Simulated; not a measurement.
# Hg7La4, PBE: a self-consistent calculation at fixed positions

Program: an electronic-structure code (development build), plane waves with its own PAW datasets. The cell is a crystal's, with a point defect. It was generated, and needn't be a real material.

## Input

Lengths are in Å, energies in eV and positions fractional. Keys for the starting density, mixing and convergence are left out.

```yaml
crystal:
  lattice:
    - [7.26693, 4.238472, -0.112078]
    - [-2.431007, 4.253535, 0.082996]
    - [-0.143553, 0.058169, 7.239567]
  atoms:
    - { symbol: Hg, position: [0.139509, 0.541698, 0.227592] }
    - { symbol: Hg, position: [0.166857, 0.4794, 0.754712] }
    - { symbol: Hg, position: [0.695009, 0.986708, 0.736987] }
    - { symbol: Hg, position: [0.316118, 0.001635, 0.257365] }
    - { symbol: Hg, position: [0.349767, 0.01655, 0.780797] }
    - { symbol: Hg, position: [0.832774, 0.478235, 0.263309] }
    - { symbol: Hg, position: [0.859847, 0.53773, 0.740202] }
    - { symbol: La, position: [0.975328, 0.018903, 0.989076] }
    - { symbol: La, position: [0.009764, 0.970839, 0.502381] }
    - { symbol: La, position: [0.494881, 0.54069, 0.021772] }
    - { symbol: La, position: [0.486241, 0.506925, 0.520616] }
kpoints:
  mp_grid: { grid: [2, 4, 3], shift: [0.5, 0.5, 0.5] }
magnetization:
  spin_polarized: false
scf:
  occupations: { method: fermi_dirac }
  lower_state_search: "off"
hamiltonian:
  pseudopotentials: { kind: paw }
  xc: pbe
basis:
  ecutwfc: 420
```

## Result

- Free energy: -121697.5077 eV per cell, -11063.4098 eV per atom (its zero depends on the PAW datasets)
- Energy extrapolated to zero smearing: -121697.3406 eV per cell
- Valence electrons: 184
- k-points at the start of the run: 12
- Spin: not polarised

Electrons near each atom are the smooth valence density's integral over a sphere (radii in Å: Hg 1.40, La 1.40). The spheres may overlap, only waves up to 11 Å⁻¹ are summed, and the values aren't ionic charges.

| Atom | Electrons |
|---|---|
| Hg 1 | 18.78 |
| Hg 2 | 18.79 |
| Hg 3 | 18.77 |
| Hg 4 | 18.69 |
| Hg 5 | 18.72 |
| Hg 6 | 18.69 |
| Hg 7 | 18.86 |
| La 8 | 8.27 |
| La 9 | 8.26 |
| La 10 | 8.20 |
| La 11 | 8.19 |

Long-wave Fourier components of the smooth valence density, as its integral over the cell times exp(-iG·r), in electrons:

| h k l | d, Å | Re | Im |
|---|---|---|---|
| 1 0 0 | 8.410 | 17.6 | -14.9 |
| 0 0 1 | 7.234 | 1.59 | 18.8 |
| 1 0 -1 | 5.558 | 13.9 | 2.40 |
| 1 0 1 | 5.413 | -15.5 | -13.4 |
| 0 1 0 | 4.897 | -15.2 | 5.84 |
| 1 1 0 | 4.249 | -32.6 | -9.02 |
| 1 -1 0 | 4.215 | -28.6 | -13.0 |
| 2 0 0 | 4.205 | -24.2 | 19.0 |
| 0 1 1 | 4.121 | 1.39 | 14.6 |
| 0 1 -1 | 3.993 | 0.29 | -15.4 |
| 1 -1 -1 | 3.711 | 16.8 | -0.04 |
| 1 1 1 | 3.690 | -20.2 | -18.5 |
| 2 0 -1 | 3.679 | -2.19 | 5.81 |
| 1 1 -1 | 3.639 | 17.8 | 17.2 |

This state isn't known to be the ground state.
